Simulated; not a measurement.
# V4Ga10, a composed functional: a self-consistent calculation at fixed positions

Program: an electronic-structure code (development build), plane waves with its own PAW datasets. The cell is strained, with displaced atoms. It was generated, and needn't be a real material.

## Input

Lengths are in Å, energies in eV and positions fractional. Keys for the starting density, mixing and convergence are left out.

```yaml
crystal:
  lattice:
    - [9.0262, 0.040986, 0.016588]
    - [0.040986, 8.99944, -0.005259]
    - [0.004981, -0.001579, 2.702031]
  atoms:
    - { symbol: V, position: [0.32021, 0.833376, 0.457968] }
    - { symbol: V, position: [0.156467, 0.320517, 0.548956] }
    - { symbol: V, position: [0.679163, 0.185477, 0.548956] }
    - { symbol: V, position: [0.821036, 0.681027, 0.465629] }
    - { symbol: Ga, position: [0.287949, 0.579639, 0.048287] }
    - { symbol: Ga, position: [0.433017, 0.300285, 0.971368] }
    - { symbol: Ga, position: [0.683593, 0.465012, 0.990988] }
    - { symbol: Ga, position: [0.563835, 0.713648, 0.995791] }
    - { symbol: Ga, position: [0.825454, 0.930966, 0.039545] }
    - { symbol: Ga, position: [0.934943, 0.21004, 0.01242] }
    - { symbol: Ga, position: [0.200417, 0.052972, 0.974164] }
    - { symbol: Ga, position: [0.05541, 0.792128, 0.976851] }
    - { symbol: Ga, position: [0.479628, 0.000566, 0.94025] }
    - { symbol: Ga, position: [0.998498, 0.503243, 0.988854] }
kpoints:
  mp_grid: { grid: [2, 2, 7], shift: [0.0, 0.0, 0.5] }
magnetization:
  spin_polarized: false
scf:
  occupations: { method: fermi_dirac, width: 0.0124 }
  lower_state_search: "off"
hamiltonian:
  pseudopotentials: { kind: paw }
  xc: { exchange: { b88: 0.81, slater: 0.19 }, correlation: pbe }
basis:
  ecutwfc: 420
```

## Result

- Free energy: -49311.9254 eV per cell, -3522.2804 eV per atom (its zero depends on the PAW datasets)
- Energy extrapolated to zero smearing: -49311.9218 eV per cell
- Valence electrons: 182
- k-points at the start of the run: 16
- Spin: not polarised

Electrons near each atom are the smooth valence density's integral over a sphere (radii in Å: V 1.40, Ga 1.40). The spheres may overlap, only waves up to 11 Å⁻¹ are summed, and the values aren't ionic charges.

| Atom | Electrons |
|---|---|
| V 1 | 12.45 |
| V 2 | 12.28 |
| V 3 | 12.10 |
| V 4 | 12.41 |
| Ga 5 | 12.14 |
| Ga 6 | 12.12 |
| Ga 7 | 12.20 |
| Ga 8 | 12.23 |
| Ga 9 | 12.23 |
| Ga 10 | 12.26 |
| Ga 11 | 12.27 |
| Ga 12 | 12.31 |
| Ga 13 | 12.37 |
| Ga 14 | 12.38 |

Long-wave Fourier components of the smooth valence density, as its integral over the cell times exp(-iG·r), in electrons:

| h k l | d, Å | Re | Im |
|---|---|---|---|
| 1 0 0 | 9.026 | 3.49 | -1.62 |
| 0 1 0 | 8.999 | 0.23 | 4.24 |
| 1 1 0 | 6.402 | -6.44 | -4.04 |
| 1 -1 0 | 6.344 | -5.64 | -3.95 |
| 2 0 0 | 4.513 | -4.12 | 2.10 |
| 0 2 0 | 4.500 | -10.4 | 0.08 |
| 2 1 0 | 4.049 | -10.5 | 5.39 |
| 1 2 0 | 4.042 | 8.75 | -1.99 |
| 2 -1 0 | 4.019 | 10.0 | 11.8 |
| 1 -2 0 | 4.012 | -11.2 | -3.89 |
| 2 2 0 | 3.201 | -14.5 | 7.35 |
| 2 -2 0 | 3.172 | -9.05 | -5.73 |
| 3 0 0 | 3.009 | 0.46 | 1.96 |
| 0 3 0 | 3.000 | -0.05 | 6.35 |

This state isn't known to be the ground state.
